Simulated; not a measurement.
# Ca2YIO4, PBE: a self-consistent calculation at fixed positions

Program: an electronic-structure code (development build), plane waves with its own PAW datasets. The cell is a known structure type with other elements put in, at an estimated volume. It was generated, and needn't be a real material.

## Input

Lengths are in Å, energies in eV and positions fractional. Keys for the starting density, mixing and convergence are left out.

```yaml
crystal:
  lattice:
    - [3.788301, 0.0, 0.0]
    - [0.0, 3.788301, 0.0]
    - [0.0, 0.0, 9.283899]
  atoms:
    - { symbol: Ca, position: [0.5, 0.5, 0.7414] }
    - { symbol: Ca, position: [0.5, 0.5, 0.2586] }
    - { symbol: "Y", position: [0.0, 0.0, 0.0] }
    - { symbol: I, position: [0.0, 0.0, 0.5] }
    - { symbol: O, position: [0.5, 0.0, 0.858] }
    - { symbol: O, position: [0.0, 0.5, 0.858] }
    - { symbol: O, position: [0.5, 0.0, 0.142] }
    - { symbol: O, position: [0.0, 0.5, 0.142] }
kpoints:
  mp_grid: { grid: [5, 5, 2], shift: [0.5, 0.5, 0.5] }
magnetization:
  spin_polarized: false
scf:
  occupations: { method: cold, width: 0.2886 }
  lower_state_search: "off"
hamiltonian:
  pseudopotentials: { kind: paw }
  xc: pbe
basis:
  ecutwfc: 420
```

## Result

- Free energy: -17273.0101 eV per cell, -2159.1263 eV per atom (its zero depends on the PAW datasets)
- Energy extrapolated to zero smearing: -17273.0178 eV per cell
- Valence electrons: 72
- k-points at the start of the run: 6
- Spin: not polarised

Electrons near each atom are the smooth valence density's integral over a sphere (radii in Å: Ca 1.40, Y 1.40, I 1.40, O 0.95). The spheres may overlap, only waves up to 11 Å⁻¹ are summed, and the values aren't ionic charges.

| Atom | Electrons |
|---|---|
| Ca 1 | 8.84 |
| Ca 2 | 8.84 |
| Y 3 | 9.08 |
| I 4 | 15.15 |
| O 5 | 5.62 |
| O 6 | 5.62 |
| O 7 | 5.62 |
| O 8 | 5.62 |

Long-wave Fourier components of the smooth valence density, as its integral over the cell times exp(-iG·r), in electrons:

| h k l | d, Å | Re | Im |
|---|---|---|---|
| 0 0 1 | 9.284 | 7.81 | 0.00 |
| 0 0 2 | 4.642 | 1.46 | 0.00 |
| 0 1 0 | 3.788 | 5.32 | 0.00 |
| 1 0 0 | 3.788 | 5.32 | 0.00 |
| 0 1 1 | 3.507 | -4.61 | 0.00 |
| 0 1 -1 | 3.507 | -4.61 | 0.00 |
| 1 0 1 | 3.507 | -4.61 | 0.00 |
| 1 0 -1 | 3.507 | -4.61 | 0.00 |
| 0 0 3 | 3.095 | -19.6 | 0.00 |
| 0 1 2 | 2.935 | 26.2 | 0.00 |
| 0 1 -2 | 2.935 | 26.2 | 0.00 |
| 1 0 2 | 2.935 | 26.2 | 0.00 |
| 1 0 -2 | 2.935 | 26.2 | 0.00 |
| 1 1 0 | 2.679 | 7.26 | 0.00 |

This state isn't known to be the ground state.
